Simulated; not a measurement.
# Rb3Se2O8H, a composed functional: a self-consistent calculation at fixed positions

Program: an electronic-structure code (development build), plane waves with its own PAW datasets. The cell is a known structure type with other elements put in, then strained and with its atoms displaced. It was generated, and needn't be a real material.

## Input

Lengths are in Å, energies in eV and positions fractional. Keys for the starting density, mixing and convergence are left out.

```yaml
crystal:
  lattice:
    - [5.192329, 2.966179, 0.042011]
    - [5.293538, -3.138793, -0.062655]
    - [3.115461, -0.178968, -7.703279]
  atoms:
    - { symbol: Rb, position: [0.002096, 0.998404, 0.003811] }
    - { symbol: Rb, position: [0.201383, 0.193732, 0.400382] }
    - { symbol: Rb, position: [0.798173, 0.81118, 0.616017] }
    - { symbol: Se, position: [0.42854, 0.435309, 0.757] }
    - { symbol: Se, position: [0.579671, 0.579195, 0.229257] }
    - { symbol: O, position: [0.703659, 0.284045, 0.306546] }
    - { symbol: O, position: [0.72219, 0.288958, 0.702639] }
    - { symbol: O, position: [0.302075, 0.718513, 0.685277] }
    - { symbol: O, position: [0.271676, 0.700238, 0.309093] }
    - { symbol: O, position: [0.388985, 0.392225, 0.971848] }
    - { symbol: O, position: [0.613876, 0.610911, 0.021937] }
    - { symbol: O, position: [0.308013, 0.280234, 0.739207] }
    - { symbol: O, position: [0.715844, 0.713163, 0.261463] }
    - { symbol: H, position: [0.50711, 0.48908, 0.003966] }
kpoints:
  mp_grid: { grid: [4, 4, 3], shift: [0.5, 0.0, 0.5] }
magnetization:
  spin_polarized: false
scf:
  occupations: { method: fermi_dirac, width: 0.0233 }
  lower_state_search: "off"
hamiltonian:
  pseudopotentials: { kind: paw }
  xc: { exchange: r2scan, correlation: pbe }
basis:
  ecutwfc: 500
```

## Result

- Free energy: -25349.8011 eV per cell, -1810.7001 eV per atom (its zero depends on the PAW datasets)
- Energy extrapolated to zero smearing: -25349.8011 eV per cell
- Valence electrons: 108
- k-points at the start of the run: 24
- Spin: not polarised

Electrons near each atom are the smooth valence density's integral over a sphere (radii in Å: Rb 1.40, Se 1.40, O 0.95, H 0.66). The spheres may overlap, only waves up to 11 Å⁻¹ are summed, and the values aren't ionic charges.

| Atom | Electrons |
|---|---|
| Rb 1 | 7.47 |
| Rb 2 | 7.46 |
| Rb 3 | 7.47 |
| Se 4 | 20.19 |
| Se 5 | 19.44 |
| O 6 | 5.97 |
| O 7 | 6.03 |
| O 8 | 6.09 |
| O 9 | 5.87 |
| O 10 | 5.90 |
| O 11 | 5.94 |
| O 12 | 6.05 |
| O 13 | 5.99 |
| H 14 | 0.74 |

Long-wave Fourier components of the smooth valence density, as its integral over the cell times exp(-iG·r), in electrons:

| h k l | d, Å | Re | Im |
|---|---|---|---|
| 0 0 1 | 7.694 | 1.61 | 0.74 |
| 0 1 0 | 5.208 | -29.6 | 0.90 |
| 1 0 0 | 5.124 | -30.6 | 0.87 |
| 1 1 1 | 5.053 | -19.4 | 0.40 |
| 0 1 1 | 4.864 | 9.58 | 0.54 |
| 1 1 0 | 4.856 | 27.0 | -0.15 |
| 1 0 1 | 4.645 | 9.79 | -0.16 |
| 1 0 -1 | 3.965 | -20.2 | 3.06 |
| 0 1 -1 | 3.914 | -21.2 | 0.43 |
| 0 0 2 | 3.847 | -31.1 | -1.89 |
| 1 1 2 | 3.787 | -15.3 | -1.68 |
| 1 1 -1 | 3.548 | 34.6 | -2.20 |
| 0 1 2 | 3.504 | 35.9 | -0.08 |
| 1 0 2 | 3.364 | 34.3 | -0.78 |

This state isn't known to be the ground state.
